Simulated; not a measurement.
# N2W2, r2SCAN: a self-consistent calculation at fixed positions

Program: an electronic-structure code (development build), plane waves with its own PAW datasets. The cell matches entry 1538664 of the Crystallography Open Database, at 1.005 times its volume per atom.

## Input

Lengths are in Å, energies in eV and positions fractional. Keys for the starting density, mixing and convergence are left out.

```yaml
crystal:
  lattice:
    - [2.068352, 4.136704, 2.068352]
    - [2.068352, 0.0, 2.068352]
    - [-2.068352, 0.0, 2.068352]
  atoms:
    - { symbol: "N", position: [0.0, 0.5, 0.5] }
    - { symbol: "N", position: [0.5, 0.5, 0.0] }
    - { symbol: W, position: [0.0, 0.0, 0.0], spin: 1.0 }
    - { symbol: W, position: [0.5, 0.0, 0.5], spin: 1.0 }
kpoints:
  mp_grid: { grid: [4, 7, 6], shift: [0.5, 0.5, 0.0] }
magnetization:
  spin_polarized: true
scf:
  occupations: { method: gaussian, width: 0.2884 }
hamiltonian:
  pseudopotentials: { kind: paw }
  xc: r2scan
basis:
  ecutwfc: 500
```

## Result

- Free energy: -21562.0564 eV per cell, -5390.5141 eV per atom (its zero depends on the PAW datasets)
- Energy extrapolated to zero smearing: -21562.0246 eV per cell
- Valence electrons: 38
- k-points at the start of the run: 56
- Spin: collinear, with every site's spin moment under 0.01 μB

Electrons near each atom are the smooth valence density's integral over a sphere (radii in Å: N 1.02, W 1.40). The spheres may overlap, only waves up to 11 Å⁻¹ are summed, and the values aren't ionic charges.

| Atom | Electrons |
|---|---|
| N 1 | 5.48 |
| N 2 | 5.48 |
| W 3 | 13.50 |
| W 4 | 13.50 |

Long-wave Fourier components of the smooth valence density, as its integral over the cell times exp(-iG·r), in electrons:

| h k l | d, Å | Re | Im |
|---|---|---|---|
| 0 1 0 | 2.388 | 5.41 | 0.00 |
| 1 0 1 | 2.388 | 5.41 | 0.00 |
| 1 0 -1 | 2.388 | 5.41 | 0.00 |
| 2 1 0 | 2.388 | 5.41 | 0.00 |
| 1 1 1 | 2.068 | 12.9 | 0.00 |
| 1 1 -1 | 2.068 | 12.9 | 0.00 |
| 2 0 0 | 2.068 | 12.9 | 0.00 |
| 0 0 2 | 1.462 | 5.34 | 0.00 |
| 1 -1 1 | 1.462 | 5.34 | 0.00 |
| 1 -1 -1 | 1.462 | 5.34 | 0.00 |
| 2 2 0 | 1.462 | 5.34 | 0.00 |
| 3 1 1 | 1.462 | 5.35 | 0.00 |
| 3 1 -1 | 1.462 | 5.35 | 0.00 |
| 0 1 2 | 1.247 | 0.41 | 0.00 |

This state isn't known to be the ground state.
